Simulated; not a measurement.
# Pr6In2N2Si, a composed functional: a self-consistent calculation at fixed positions

Program: an electronic-structure code (development build), plane waves with its own PAW datasets. The cell is a crystal's, with a point defect. It was generated, and needn't be a real material.

## Input

Lengths are in Å, energies in eV and positions fractional. Keys for the starting density, mixing and convergence are left out.

```yaml
crystal:
  lattice:
    - [5.051232, -0.031146, -5.277069]
    - [0.043835, 5.167269, 0.07498]
    - [5.060868, 0.118815, 5.286705]
  atoms:
    - { symbol: Pr, position: [0.248104, 0.515444, 0.235988] }
    - { symbol: Pr, position: [0.743994, 0.474718, 0.764745] }
    - { symbol: Pr, position: [0.248114, 0.500892, 0.749684] }
    - { symbol: Pr, position: [0.755095, 0.492414, 0.247977] }
    - { symbol: Pr, position: [0.996517, 0.989502, 0.483671] }
    - { symbol: Pr, position: [0.501781, 0.004692, 0.014522] }
    - { symbol: In, position: [0.001737, 0.007977, 0.998952] }
    - { symbol: In, position: [0.513673, 0.994135, 0.503058] }
    - { symbol: "N", position: [0.004776, 0.50235, 0.507849] }
    - { symbol: "N", position: [0.496367, 0.489628, 0.007113] }
    - { symbol: Si, position: [0.762978, 0.964616, 0.803134] }
kpoints:
  mp_grid: { grid: [3, 4, 3], shift: [0.0, 0.5, 0.5] }
magnetization:
  spin_polarized: false
scf:
  occupations: { method: fermi_dirac }
  lower_state_search: "off"
hamiltonian:
  pseudopotentials: { kind: paw }
  xc: { exchange: { rpw86: 0.18, slater: 0.82 }, correlation: pbesol }
basis:
  ecutwfc: 420
```

## Result

- Free energy: -52773.9087 eV per cell, -4797.6281 eV per atom (its zero depends on the PAW datasets)
- Energy extrapolated to zero smearing: -52772.6816 eV per cell
- Valence electrons: 118
- k-points at the start of the run: 18
- Spin: not polarised

Electrons near each atom are the smooth valence density's integral over a sphere (radii in Å: Pr 1.40, In 1.40, N 1.02, Si 1.40). The spheres may overlap, only waves up to 11 Å⁻¹ are summed, and the values aren't ionic charges.

| Atom | Electrons |
|---|---|
| Pr 1 | 10.39 |
| Pr 2 | 10.60 |
| Pr 3 | 10.40 |
| Pr 4 | 10.41 |
| Pr 5 | 10.42 |
| Pr 6 | 10.55 |
| In 7 | 11.68 |
| In 8 | 11.43 |
| N 9 | 4.63 |
| N 10 | 4.67 |
| Si 11 | 3.99 |

Long-wave Fourier components of the smooth valence density, as its integral over the cell times exp(-iG·r), in electrons:

| h k l | d, Å | Re | Im |
|---|---|---|---|
| 0 0 1 | 7.309 | 3.23 | 1.37 |
| 1 0 0 | 7.298 | 0.47 | 4.36 |
| 1 0 -1 | 5.280 | -4.04 | 0.29 |
| 0 1 0 | 5.165 | -3.73 | -0.39 |
| 1 0 1 | 5.056 | -8.88 | -0.30 |
| 0 1 1 | 4.284 | 0.41 | -1.13 |
| 1 -1 0 | 4.231 | -2.01 | 3.07 |
| 1 1 0 | 4.201 | 1.97 | 3.77 |
| 0 1 -1 | 4.155 | -1.98 | -2.53 |
| 1 -1 -1 | 3.746 | 13.2 | -0.64 |
| 0 0 2 | 3.654 | 9.92 | 0.23 |
| 2 0 0 | 3.649 | 9.48 | -1.79 |
| 1 1 1 | 3.644 | 9.68 | -0.88 |
| 1 1 -1 | 3.640 | 13.2 | -0.49 |

This state isn't known to be the ground state.
